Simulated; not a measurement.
# Hf4O8, a composed functional: a self-consistent calculation at fixed positions

Program: an electronic-structure code (development build), plane waves with its own PAW datasets. The cell is a known structure type with other elements put in, at an estimated volume. It was generated, and needn't be a real material.

## Input

Lengths are in Å, energies in eV and positions fractional. Keys for the starting density, mixing and convergence are left out.

```yaml
crystal:
  lattice:
    - [5.317374, 0.0, 0.0]
    - [0.0, 5.380886, 0.0]
    - [-0.878633, 0.0, 5.421505]
  atoms:
    - { symbol: Hf, position: [0.2751, 0.0402, 0.2097] }
    - { symbol: Hf, position: [0.7249, 0.5402, 0.2903] }
    - { symbol: Hf, position: [0.7249, 0.9598, 0.7903] }
    - { symbol: Hf, position: [0.2751, 0.4598, 0.7097] }
    - { symbol: O, position: [0.0693, 0.332, 0.3441] }
    - { symbol: O, position: [0.9307, 0.832, 0.1559] }
    - { symbol: O, position: [0.9307, 0.668, 0.6559] }
    - { symbol: O, position: [0.0693, 0.168, 0.8441] }
    - { symbol: O, position: [0.4501, 0.7557, 0.478] }
    - { symbol: O, position: [0.5499, 0.2557, 0.022] }
    - { symbol: O, position: [0.5499, 0.2443, 0.522] }
    - { symbol: O, position: [0.4501, 0.7443, 0.978] }
kpoints:
  mp_grid: { grid: [4, 4, 4], shift: [0.0, 0.5, 0.0] }
magnetization:
  spin_polarized: false
scf:
  occupations: { method: fermi_dirac }
  lower_state_search: "off"
hamiltonian:
  pseudopotentials: { kind: paw }
  xc: { exchange: { b88: 0.77, pbe: 0.23 }, correlation: vwn5 }
basis:
  ecutwfc: 420
```

## Result

- Free energy: -67966.5571 eV per cell, -5663.8798 eV per atom (its zero depends on the PAW datasets)
- Energy extrapolated to zero smearing: -67966.5571 eV per cell
- Valence electrons: 152
- k-points at the start of the run: 20
- Spin: not polarised

Electrons near each atom are the smooth valence density's integral over a sphere (radii in Å: Hf 1.40, O 0.95). The spheres may overlap, only waves up to 11 Å⁻¹ are summed, and the values aren't ionic charges.

| Atom | Electrons |
|---|---|
| Hf 1 | 23.93 |
| Hf 2 | 23.93 |
| Hf 3 | 23.93 |
| Hf 4 | 23.93 |
| O 5 | 5.78 |
| O 6 | 5.78 |
| O 7 | 5.78 |
| O 8 | 5.78 |
| O 9 | 5.76 |
| O 10 | 5.76 |
| O 11 | 5.76 |
| O 12 | 5.76 |

Long-wave Fourier components of the smooth valence density, as its integral over the cell times exp(-iG·r), in electrons:

| h k l | d, Å | Re | Im |
|---|---|---|---|
| 1 0 0 | 5.249 | -14.7 | 0.00 |
| 0 1 1 | 3.819 | 24.1 | 0.00 |
| 0 1 -1 | 3.819 | 24.1 | 0.00 |
| 1 1 0 | 3.757 | -20.5 | 0.00 |
| 1 -1 0 | 3.757 | 20.5 | 0.00 |
| 1 1 -1 | 3.268 | 66.8 | 0.00 |
| 1 -1 -1 | 3.268 | 66.8 | 0.00 |
| 1 1 1 | 2.935 | -57.5 | 0.00 |
| 1 -1 1 | 2.935 | -57.5 | 0.00 |
| 0 0 2 | 2.711 | -46.7 | 0.00 |
| 0 2 0 | 2.690 | 30.5 | 0.00 |
| 2 0 0 | 2.624 | -35.8 | 0.00 |
| 1 0 -2 | 2.583 | 9.97 | 0.00 |
| 0 1 2 | 2.421 | 1.07 | 0.00 |

This state isn't known to be the ground state.
